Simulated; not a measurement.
# Br6Ir2Pt4Y2, RPBE: a self-consistent calculation at fixed positions

Program: an electronic-structure code (development build), plane waves with its own PAW datasets. The cell is a stack of two films. It was generated, and needn't be a real material.

## Input

Lengths are in Å, energies in eV and positions fractional. Keys for the starting density, mixing and convergence are left out.

```yaml
crystal:
  lattice:
    - [5.709151, 0.012639, -0.024251]
    - [2.865558, 4.996995, -0.025826]
    - [-0.04766, -0.030987, 11.359864]
  atoms:
    - { symbol: Br, position: [0.081658, 0.258311, 0.448557] }
    - { symbol: Br, position: [0.471166, 0.221052, 0.153379] }
    - { symbol: Br, position: [0.150228, 0.898506, 0.171937] }
    - { symbol: Br, position: [0.741244, 0.919697, 0.467983] }
    - { symbol: Ir, position: [0.808593, 0.241718, 0.306942] }
    - { symbol: Ir, position: [0.455754, 0.912983, 0.313047] }
    - { symbol: Br, position: [0.738863, 0.630608, 0.161658] }
    - { symbol: Br, position: [0.456691, 0.562767, 0.446567] }
    - { symbol: Pt, position: [0.182487, 0.242027, 0.918197] }
    - { symbol: Pt, position: [0.67651, 0.198104, 0.952685] }
    - { symbol: Pt, position: [0.044342, 0.021644, 0.748639] }
    - { symbol: Pt, position: [0.214428, 0.715505, 0.935779] }
    - { symbol: "Y", position: [0.40242, 0.351176, 0.719542] }
    - { symbol: "Y", position: [0.718243, 0.699877, 0.809413] }
kpoints:
  mp_grid: { grid: [4, 4, 2], shift: [0.0, 0.5, 0.0] }
magnetization:
  spin_polarized: false
scf:
  occupations: { method: fermi_dirac }
  lower_state_search: "off"
hamiltonian:
  pseudopotentials: { kind: paw }
  xc: rpbe
basis:
  ecutwfc: 420
```

## Result

- Free energy: -98491.9260 eV per cell, -7035.1376 eV per atom (its zero depends on the PAW datasets)
- Energy extrapolated to zero smearing: -98491.8020 eV per cell
- Valence electrons: 170
- k-points at the start of the run: 16
- Spin: not polarised

Electrons near each atom are the smooth valence density's integral over a sphere (radii in Å: Br 1.40, Ir 1.40, Pt 1.40, Y 1.40). The spheres may overlap, only waves up to 11 Å⁻¹ are summed, and the values aren't ionic charges.

| Atom | Electrons |
|---|---|
| Br 1 | 6.35 |
| Br 2 | 6.20 |
| Br 3 | 6.30 |
| Br 4 | 6.18 |
| Ir 5 | 16.04 |
| Ir 6 | 16.19 |
| Br 7 | 6.22 |
| Br 8 | 6.20 |
| Pt 9 | 16.94 |
| Pt 10 | 16.88 |
| Pt 11 | 16.85 |
| Pt 12 | 16.88 |
| Y 13 | 8.80 |
| Y 14 | 8.72 |

Long-wave Fourier components of the smooth valence density, as its integral over the cell times exp(-iG·r), in electrons:

| h k l | d, Å | Re | Im |
|---|---|---|---|
| 0 0 1 | 11.359 | 28.7 | 4.71 |
| 0 0 2 | 5.680 | -12.9 | 49.9 |
| 0 1 0 | 4.991 | 23.4 | -20.8 |
| 1 1 0 | 4.965 | 20.6 | -7.31 |
| 1 0 0 | 4.946 | -2.18 | -5.33 |
| 0 1 -1 | 4.578 | -3.80 | -2.42 |
| 1 1 -1 | 4.566 | 21.2 | 7.07 |
| 0 1 1 | 4.560 | 0.14 | -9.28 |
| 1 0 -1 | 4.543 | -12.7 | -30.2 |
| 1 1 1 | 4.533 | -7.50 | 18.1 |
| 1 0 1 | 4.527 | 22.2 | 5.41 |
| 0 0 3 | 3.787 | 12.9 | 14.3 |
| 0 1 -2 | 3.759 | -21.9 | -8.92 |
| 1 1 -2 | 3.757 | -11.7 | 17.3 |

This state isn't known to be the ground state.
